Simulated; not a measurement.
# Eu4H8, LDA: a self-consistent calculation at fixed positions

Program: an electronic-structure code (development build), plane waves with its own PAW datasets. The cell matches entry 1521434 of the Crystallography Open Database, at 0.991 times its volume per atom.

## Input

Lengths are in Å, energies in eV and positions fractional. Keys for the starting density, mixing and convergence are left out.

```yaml
crystal:
  lattice:
    - [6.22104, 0.0, 0.0]
    - [0.0, 3.785072, 0.0]
    - [0.0, 0.0, 7.175285]
  atoms:
    - { symbol: Eu, position: [0.26, 0.25, 0.3873] }
    - { symbol: Eu, position: [0.24, 0.75, 0.8873] }
    - { symbol: Eu, position: [0.76, 0.25, 0.1127] }
    - { symbol: Eu, position: [0.74, 0.75, 0.6127] }
    - { symbol: H, position: [0.0284, 0.25, 0.6785] }
    - { symbol: H, position: [0.4716, 0.75, 0.1785] }
    - { symbol: H, position: [0.5284, 0.25, 0.8215] }
    - { symbol: H, position: [0.9716, 0.75, 0.3215] }
    - { symbol: H, position: [0.1444, 0.25, 0.0721] }
    - { symbol: H, position: [0.3556, 0.75, 0.5721] }
    - { symbol: H, position: [0.6444, 0.25, 0.4279] }
    - { symbol: H, position: [0.8556, 0.75, 0.9279] }
kpoints:
  mp_grid: { grid: [3, 5, 3], shift: [0.5, 0.0, 0.5] }
magnetization:
  spin_polarized: false
scf:
  occupations: { method: cold, width: 0.2762 }
  lower_state_search: "off"
hamiltonian:
  pseudopotentials: { kind: paw }
  xc: lda
basis:
  ecutwfc: 420
```

## Result

- Free energy: -34368.1366 eV per cell, -2864.0114 eV per atom (its zero depends on the PAW datasets)
- Energy extrapolated to zero smearing: -34367.4716 eV per cell
- Valence electrons: 76
- k-points at the start of the run: 12
- Spin: not polarised

Electrons near each atom are the smooth valence density's integral over a sphere (radii in Å: Eu 1.40, H 0.66). The spheres may overlap, only waves up to 11 Å⁻¹ are summed, and the values aren't ionic charges.

| Atom | Electrons |
|---|---|
| Eu 1 | 14.72 |
| Eu 2 | 14.72 |
| Eu 3 | 14.72 |
| Eu 4 | 14.72 |
| H 5 | 0.58 |
| H 6 | 0.58 |
| H 7 | 0.58 |
| H 8 | 0.58 |
| H 9 | 0.64 |
| H 10 | 0.64 |
| H 11 | 0.64 |
| H 12 | 0.64 |

Long-wave Fourier components of the smooth valence density, as its integral over the cell times exp(-iG·r), in electrons:

| h k l | d, Å | Re | Im |
|---|---|---|---|
| 1 0 1 | 4.700 | 2.96 | 0.00 |
| 1 0 -1 | 4.700 | 2.96 | 0.00 |
| 0 0 2 | 3.588 | 6.97 | 0.00 |
| 0 1 1 | 3.348 | -26.1 | 0.00 |
| 0 1 -1 | 3.348 | 26.1 | 0.00 |
| 2 0 0 | 3.111 | -37.4 | 0.00 |
| 1 0 2 | 3.108 | 36.9 | 0.00 |
| 1 0 -2 | 3.108 | -36.9 | 0.00 |
| 1 1 1 | 2.948 | 26.9 | 0.00 |
| 1 1 -1 | 2.948 | 26.9 | 0.00 |
| 1 -1 1 | 2.948 | -26.9 | 0.00 |
| 1 -1 -1 | 2.948 | -26.9 | 0.00 |
| 2 0 1 | 2.854 | 2.64 | 0.00 |
| 2 0 -1 | 2.854 | -2.64 | 0.00 |

This state isn't known to be the ground state.
